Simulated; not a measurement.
# Au2Cr2S4, PBE: a self-consistent calculation at fixed positions

Program: an electronic-structure code (development build), plane waves with its own PAW datasets. The cell is disordered. It was generated, and needn't be a real material.

## Input

Lengths are in Å, energies in eV and positions fractional. Keys for the starting density, mixing and convergence are left out.

```yaml
crystal:
  lattice:
    - [5.12094, 0.362213, 0.063308]
    - [-0.499922, 5.145041, -0.523386]
    - [0.153851, -0.986732, 5.813367]
  atoms:
    - { symbol: Au, position: [0.687314, 0.122818, 0.428545] }
    - { symbol: Au, position: [0.321585, 0.521565, 0.668143] }
    - { symbol: Cr, position: [0.058685, 0.27259, 0.090755] }
    - { symbol: Cr, position: [0.558305, 0.05182, 0.891542] }
    - { symbol: S, position: [0.534407, 0.509452, 0.240614] }
    - { symbol: S, position: [0.826403, 0.635822, 0.625026] }
    - { symbol: S, position: [0.218587, 0.874529, 0.361477] }
    - { symbol: S, position: [0.875383, 0.744864, 0.062526] }
kpoints:
  mp_grid: { grid: [4, 4, 3], shift: [0.5, 0.0, 0.0] }
magnetization:
  spin_polarized: false
scf:
  occupations: { method: fermi_dirac }
  lower_state_search: "off"
hamiltonian:
  pseudopotentials: { kind: paw }
  xc: pbe
basis:
  ecutwfc: 420
```

## Result

- Free energy: -36654.0219 eV per cell, -4581.7527 eV per atom (its zero depends on the PAW datasets)
- Energy extrapolated to zero smearing: -36653.8072 eV per cell
- Valence electrons: 90
- k-points at the start of the run: 24
- Spin: not polarised

Electrons near each atom are the smooth valence density's integral over a sphere (radii in Å: Au 1.40, Cr 1.40, S 1.32). The spheres may overlap, only waves up to 11 Å⁻¹ are summed, and the values aren't ionic charges.

| Atom | Electrons |
|---|---|
| Au 1 | 17.78 |
| Au 2 | 17.71 |
| Cr 3 | 12.78 |
| Cr 4 | 12.84 |
| S 5 | 5.22 |
| S 6 | 5.16 |
| S 7 | 5.11 |
| S 8 | 5.21 |

Long-wave Fourier components of the smooth valence density, as its integral over the cell times exp(-iG·r), in electrons:

| h k l | d, Å | Re | Im |
|---|---|---|---|
| 0 0 1 | 5.683 | -4.79 | 1.57 |
| 1 0 0 | 5.131 | -11.3 | 3.97 |
| 0 1 0 | 5.005 | 0.95 | -13.3 |
| 0 1 -1 | 4.380 | 12.5 | 5.82 |
| 1 0 1 | 3.846 | 17.8 | -14.8 |
| 1 0 -1 | 3.771 | 0.02 | 8.03 |
| 1 -1 0 | 3.621 | -11.3 | 19.8 |
| 1 1 0 | 3.546 | -0.24 | 19.8 |
| 1 -1 1 | 3.388 | 0.48 | -1.09 |
| 0 1 1 | 3.340 | -3.46 | -12.1 |
| 1 1 -1 | 3.277 | -5.40 | -10.7 |
| 0 0 2 | 2.841 | 5.83 | -2.18 |
| 0 1 -2 | 2.814 | 9.94 | -37.0 |
| 1 -1 -1 | 2.802 | 7.69 | 0.23 |

This state isn't known to be the ground state.
